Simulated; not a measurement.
# Au2Zr6, r2SCAN with spin-orbit coupling: a self-consistent calculation at fixed positions

Program: an electronic-structure code (development build), plane waves with its own PAW datasets. The cell is strained, with displaced atoms. It was generated, and needn't be a real material.

## Input

Lengths are in Å, energies in eV and positions fractional. Keys for the starting density, mixing and convergence are left out.

```yaml
crystal:
  lattice:
    - [5.576158, 0.01573, 0.008957]
    - [0.01573, 5.438167, -0.008462]
    - [0.008957, -0.008462, 5.522002]
  atoms:
    - { symbol: Au, position: [0.002531, 0.988267, 0.991912] }
    - { symbol: Au, position: [0.509598, 0.485739, 0.494082] }
    - { symbol: Zr, position: [0.247711, 0.002648, 0.491048] }
    - { symbol: Zr, position: [0.502971, 0.75546, 0.020165] }
    - { symbol: Zr, position: [0.756545, 0.00439, 0.498432] }
    - { symbol: Zr, position: [0.486934, 0.26762, 0.020882] }
    - { symbol: Zr, position: [0.0183, 0.504399, 0.745527] }
    - { symbol: Zr, position: [0.003739, 0.495113, 0.254848] }
kpoints:
  mp_grid: { grid: [3, 4, 3], shift: [0.5, 0.5, 0.0] }
magnetization:
  noncollinear: true
  spin_orbit: true
scf:
  occupations: { method: cold, width: 0.0643 }
hamiltonian:
  pseudopotentials: { kind: paw_fr }
  xc: r2scan
basis:
  ecutwfc: 500
```

## Result

- Free energy: -51420.0677 eV per cell, -6427.5085 eV per atom (its zero depends on the PAW datasets)
- Energy extrapolated to zero smearing: -51420.0683 eV per cell
- Valence electrons: 110
- k-points at the start of the run: 18
- Spin: spinor wavefunctions, with every site's spin moment under 0.01 μB

Electrons near each atom are the smooth valence density's integral over a sphere (radii in Å: Au 1.40, Zr 1.40). The spheres may overlap, only waves up to 11 Å⁻¹ are summed, and the values aren't ionic charges.

| Atom | Electrons |
|---|---|
| Au 1 | 17.97 |
| Au 2 | 18.00 |
| Zr 3 | 10.10 |
| Zr 4 | 10.12 |
| Zr 5 | 10.08 |
| Zr 6 | 10.14 |
| Zr 7 | 10.08 |
| Zr 8 | 10.11 |

Long-wave Fourier components of the smooth valence density, as its integral over the cell times exp(-iG·r), in electrons:

| h k l | d, Å | Re | Im |
|---|---|---|---|
| 1 0 0 | 5.576 | 0.53 | -1.21 |
| 0 0 1 | 5.522 | -0.72 | -2.87 |
| 0 1 0 | 5.438 | -0.67 | -0.66 |
| 1 0 1 | 3.930 | 12.5 | 1.64 |
| 1 0 -1 | 3.917 | 11.8 | -4.73 |
| 1 1 0 | 3.904 | 13.3 | 2.27 |
| 1 -1 0 | 3.882 | 14.4 | -2.15 |
| 0 1 -1 | 3.881 | 13.2 | 1.89 |
| 0 1 1 | 3.869 | 12.1 | 3.49 |
| 1 1 1 | 3.188 | -1.44 | 0.63 |
| 1 1 -1 | 3.188 | 1.00 | 0.09 |
| 1 -1 1 | 3.183 | 0.74 | 0.88 |
| 1 -1 -1 | 3.169 | 1.78 | 0.78 |
| 2 0 0 | 2.788 | 32.7 | -2.19 |

This state isn't known to be the ground state.
